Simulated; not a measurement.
# NaGa, r2SCAN: a self-consistent calculation at fixed positions

Program: an electronic-structure code (development build), plane waves with its own PAW datasets. The cell is a known structure type with other elements put in, at an estimated volume. It was generated, and needn't be a real material.

## Input

Lengths are in Å, energies in eV and positions fractional. Keys for the starting density, mixing and convergence are left out.

```yaml
crystal:
  lattice:
    - [0.0, 2.666019, 2.666019]
    - [2.666019, 0.0, 2.666019]
    - [2.666019, 2.666019, 0.0]
  atoms:
    - { symbol: Na, position: [0.0, 0.0, 0.0] }
    - { symbol: Ga, position: [0.5, 0.5, 0.5] }
kpoints:
  mp_grid: { grid: [6, 6, 6], shift: [0.0, 0.0, 0.0] }
magnetization:
  spin_polarized: false
scf:
  occupations: { method: cold, width: 0.2641 }
  lower_state_search: "off"
hamiltonian:
  pseudopotentials: { kind: paw }
  xc: r2scan
basis:
  ecutwfc: 500
```

## Result

- Free energy: -5277.6696 eV per cell, -2638.8348 eV per atom (its zero depends on the PAW datasets)
- Energy extrapolated to zero smearing: -5277.6704 eV per cell
- Valence electrons: 22
- k-points at the start of the run: 16
- Spin: not polarised

Electrons near each atom are the smooth valence density's integral over a sphere (radii in Å: Na 1.40, Ga 1.40). The spheres may overlap, only waves up to 11 Å⁻¹ are summed, and the values aren't ionic charges.

| Atom | Electrons |
|---|---|
| Na 1 | 8.63 |
| Ga 2 | 11.90 |

Long-wave Fourier components of the smooth valence density, as its integral over the cell times exp(-iG·r), in electrons:

| h k l | d, Å | Re | Im |
|---|---|---|---|
| 0 0 1 | 3.079 | -2.48 | 0.00 |
| 0 1 0 | 3.079 | -2.48 | 0.00 |
| 1 0 0 | 3.079 | -2.48 | 0.00 |
| 1 1 1 | 3.079 | -2.48 | 0.00 |
| 0 1 1 | 2.666 | 14.7 | 0.00 |
| 1 0 1 | 2.666 | 14.7 | 0.00 |
| 1 1 0 | 2.666 | 14.7 | 0.00 |
| 0 1 -1 | 1.885 | 11.7 | 0.00 |
| 1 0 -1 | 1.885 | 11.7 | 0.00 |
| 1 1 2 | 1.885 | 11.7 | 0.00 |
| 1 2 1 | 1.885 | 11.7 | 0.00 |
| 1 -1 0 | 1.885 | 11.7 | 0.00 |
| 2 1 1 | 1.885 | 11.7 | 0.00 |
| 0 1 2 | 1.608 | -1.39 | 0.00 |

This state isn't known to be the ground state.
